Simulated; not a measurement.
# Y4F4S4, r2SCAN: a self-consistent calculation at fixed positions

Program: an electronic-structure code (development build), plane waves with its own PAW datasets. The cell matches entry 2107145 of the Crystallography Open Database, at 0.977 times its volume per atom.

## Input

Lengths are in Å, energies in eV and positions fractional. Keys for the starting density, mixing and convergence are left out.

```yaml
crystal:
  lattice:
    - [4.02999, 0.0, 0.0]
    - [-2.014995, 3.490078, 0.0]
    - [0.0, 0.0, 16.561453]
  atoms:
    - { symbol: "Y", position: [0.0, 0.0, 0.0] }
    - { symbol: "Y", position: [0.0, 0.0, 0.5] }
    - { symbol: F, position: [0.0, 0.0, 0.25] }
    - { symbol: F, position: [0.0, 0.0, 0.75] }
    - { symbol: "Y", position: [0.3333, 0.6667, 0.25] }
    - { symbol: "Y", position: [0.6666, 0.3333, 0.75] }
    - { symbol: F, position: [0.3333, 0.6667, 0.75] }
    - { symbol: F, position: [0.6666, 0.3333, 0.25] }
    - { symbol: S, position: [0.3333, 0.6667, 0.0852] }
    - { symbol: S, position: [0.6666, 0.3333, 0.5852] }
    - { symbol: S, position: [0.3333, 0.6667, 0.4148] }
    - { symbol: S, position: [0.6667, 0.3334, 0.9148] }
kpoints:
  mp_grid: { grid: [5, 5, 1], shift: [0.0, 0.0, 0.0] }
magnetization:
  spin_polarized: false
scf:
  occupations: { method: fermi_dirac }
  lower_state_search: "off"
hamiltonian:
  pseudopotentials: { kind: paw }
  xc: r2scan
total_charge: -1
basis:
  ecutwfc: 500
```

## Result

- Free energy: -22319.6182 eV per cell, -1859.9682 eV per atom (its zero depends on the PAW datasets)
- Energy extrapolated to zero smearing: -22319.5737 eV per cell
- Valence electrons: 97
- k-points at the start of the run: 13
- Spin: not polarised

Electrons near each atom are the smooth valence density's integral over a sphere (radii in Å: Y 1.40, F 0.96, S 1.32). The spheres may overlap, only waves up to 11 Å⁻¹ are summed, and the values aren't ionic charges.

| Atom | Electrons |
|---|---|
| Y 1 | 8.93 |
| Y 2 | 8.93 |
| F 3 | 6.80 |
| F 4 | 6.80 |
| Y 5 | 8.81 |
| Y 6 | 8.81 |
| F 7 | 6.80 |
| F 8 | 6.80 |
| S 9 | 5.52 |
| S 10 | 5.52 |
| S 11 | 5.52 |
| S 12 | 5.52 |

Long-wave Fourier components of the smooth valence density, as its integral over the cell times exp(-iG·r), in electrons:

| h k l | d, Å | Re | Im |
|---|---|---|---|
| 0 0 2 | 8.281 | -16.5 | 0.00 |
| 0 0 4 | 4.140 | 43.9 | 0.00 |
| 0 1 0 | 3.490 | 5.28 | 0.00 |
| 1 0 0 | 3.490 | 5.27 | 0.00 |
| 1 -1 0 | 3.490 | 5.27 | -0.01 |
| 0 1 1 | 3.415 | 5.96 | 0.00 |
| 0 1 -1 | 3.415 | -5.96 | 0.00 |
| 1 0 1 | 3.415 | -5.96 | 0.00 |
| 1 0 -1 | 3.415 | 5.96 | 0.00 |
| 1 -1 1 | 3.415 | 5.96 | 0.00 |
| 1 -1 -1 | 3.415 | -5.96 | 0.00 |
| 0 1 2 | 3.216 | 8.28 | 0.00 |
| 0 1 -2 | 3.216 | 8.28 | 0.00 |
| 1 0 2 | 3.216 | 8.28 | 0.00 |

This state isn't known to be the ground state.
